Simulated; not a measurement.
# Cs2Y2Be2Te6, a composed functional: a self-consistent calculation at fixed positions

Program: an electronic-structure code (development build), plane waves with its own PAW datasets. The cell is a known structure type with other elements put in, at an estimated volume. It was generated, and needn't be a real material.

## Input

Lengths are in Å, energies in eV and positions fractional. Keys for the starting density, mixing and convergence are left out.

```yaml
crystal:
  lattice:
    - [4.333273, 0.0, 0.0]
    - [2.166637, -8.058744, 0.0]
    - [0.0, 0.0, -11.34937]
  atoms:
    - { symbol: Cs, position: [0.74723, 0.50554, 0.75] }
    - { symbol: Cs, position: [0.25277, 0.49446, 0.25] }
    - { symbol: "Y", position: [0.0, 0.0, 0.5] }
    - { symbol: "Y", position: [0.0, 0.0, 0.0] }
    - { symbol: Be, position: [0.45971, 0.08058, 0.75] }
    - { symbol: Be, position: [0.54029, 0.91942, 0.25] }
    - { symbol: Te, position: [0.37517, 0.24966, 0.54772] }
    - { symbol: Te, position: [0.62483, 0.75034, 0.04772] }
    - { symbol: Te, position: [0.62483, 0.75034, 0.45228] }
    - { symbol: Te, position: [0.37517, 0.24966, 0.95228] }
    - { symbol: Te, position: [0.06411, 0.87178, 0.75] }
    - { symbol: Te, position: [0.93589, 0.12822, 0.25] }
kpoints:
  mp_grid: { grid: [4, 3, 2], shift: [0.5, 0.0, 0.0] }
magnetization:
  spin_polarized: false
scf:
  occupations: { method: fermi_dirac }
  lower_state_search: "off"
hamiltonian:
  pseudopotentials: { kind: paw }
  xc: { exchange: rpw86, correlation: lyp }
basis:
  ecutwfc: 420
```

## Result

- Free energy: -61579.5181 eV per cell, -5131.6265 eV per atom (its zero depends on the PAW datasets)
- Energy extrapolated to zero smearing: -61579.5181 eV per cell
- Valence electrons: 140
- k-points at the start of the run: 12
- Spin: not polarised

Electrons near each atom are the smooth valence density's integral over a sphere (radii in Å: Cs 1.40, Y 1.40, Be 1.31, Te 1.40). The spheres may overlap, only waves up to 11 Å⁻¹ are summed, and the values aren't ionic charges.

| Atom | Electrons |
|---|---|
| Cs 1 | 6.68 |
| Cs 2 | 6.68 |
| Y 3 | 8.87 |
| Y 4 | 8.87 |
| Be 5 | 1.43 |
| Be 6 | 1.43 |
| Te 7 | 14.25 |
| Te 8 | 14.25 |
| Te 9 | 14.25 |
| Te 10 | 14.25 |
| Te 11 | 14.26 |
| Te 12 | 14.26 |

Long-wave Fourier components of the smooth valence density, as its integral over the cell times exp(-iG·r), in electrons:

| h k l | d, Å | Re | Im |
|---|---|---|---|
| 0 1 0 | 8.059 | 27.5 | 0.00 |
| 0 1 1 | 6.571 | -2.63 | 0.00 |
| 0 1 -1 | 6.571 | 2.63 | 0.00 |
| 0 0 2 | 5.675 | 19.5 | 0.00 |
| 0 1 2 | 4.640 | 6.78 | 0.00 |
| 0 1 -2 | 4.640 | 6.78 | 0.00 |
| 1 0 0 | 4.185 | 0.22 | 0.00 |
| 1 1 0 | 4.185 | 0.22 | 0.00 |
| 0 2 0 | 4.029 | -23.7 | 0.00 |
| 1 0 1 | 3.926 | 10.0 | 0.00 |
| 1 0 -1 | 3.926 | -10.0 | 0.00 |
| 1 1 1 | 3.926 | -10.0 | 0.00 |
| 1 1 -1 | 3.926 | 10.0 | 0.00 |
| 0 2 1 | 3.797 | -20.5 | 0.00 |

This state isn't known to be the ground state.
